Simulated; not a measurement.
# HgCl2, a composed functional: a self-consistent calculation at fixed positions

Program: an electronic-structure code (development build), plane waves with its own PAW datasets. The cell is a known structure type with other elements put in, then strained and with its atoms displaced. It was generated, and needn't be a real material.

## Input

Lengths are in Å, energies in eV and positions fractional. Keys for the starting density, mixing and convergence are left out.

```yaml
crystal:
  lattice:
    - [1.900403, 3.409234, 0.007295]
    - [-1.948023, 3.436727, -0.033368]
    - [0.079938, -2.3057, 5.944774]
  atoms:
    - { symbol: Hg, position: [0.906022, 0.053965, 0.011324] }
    - { symbol: Cl, position: [0.189012, 0.254566, 0.756633] }
    - { symbol: Cl, position: [0.708502, 0.810518, 0.264305] }
kpoints:
  mp_grid: { grid: [3, 3, 2], shift: [0, 0, 0] }
magnetization:
  spin_polarized: false
scf:
  occupations: { method: gaussian, width: 0.0306 }
hamiltonian:
  pseudopotentials: { kind: paw }
  xc: { exchange: pbesol, correlation: pbesol, exx: { coeff: 0.234 } }
basis:
  ecutwfc: 420
```

## Result

The hybrid ran on the mesh above. Its free energy and density were then corrected to a 6×5×3 mesh, by adding the change that a PBEsol run showed between the two meshes.

- Free energy: -15841.2331 eV per cell, -5280.4110 eV per atom (its zero depends on the PAW datasets)
- Valence electrons: 34
- k-points at the start of the run: 10
- Spin: not polarised

Electrons near each atom are the smooth valence density's integral over a sphere (radii in Å: Hg 1.40, Cl 1.28). The spheres may overlap, only waves up to 11 Å⁻¹ are summed, and the values aren't ionic charges.

| Atom | Electrons |
|---|---|
| Hg 1 | 18.37 |
| Cl 2 | 6.16 |
| Cl 3 | 6.16 |

Long-wave Fourier components of the smooth valence density, as the integral over the cell of the density times exp(-iG·r), in electrons:

| h k l | d, Å | Re | Im |
|---|---|---|---|
| 0 0 1 | 5.935 | 17.0 | -1.21 |
| 1 1 -1 | 3.366 | 11.2 | 3.98 |
| 0 1 0 | 3.302 | 14.0 | -4.72 |
| 1 0 0 | 3.286 | 11.5 | 7.56 |
| 1 1 0 | 3.187 | 5.32 | 2.39 |
| 0 1 -1 | 3.179 | 5.20 | -2.43 |
| 1 0 -1 | 3.107 | 3.35 | 5.13 |
| 0 0 2 | 2.967 | 5.49 | -0.86 |
| 1 1 -2 | 2.723 | 16.3 | 5.85 |
| 1 0 1 | 2.688 | 15.5 | 7.10 |
| 0 1 1 | 2.660 | 15.7 | -5.98 |
| 0 1 -2 | 2.477 | 9.49 | -1.99 |
| 1 1 1 | 2.458 | 11.3 | 1.91 |
| 1 0 -2 | 2.416 | 7.39 | 6.71 |

This state isn't known to be the ground state.
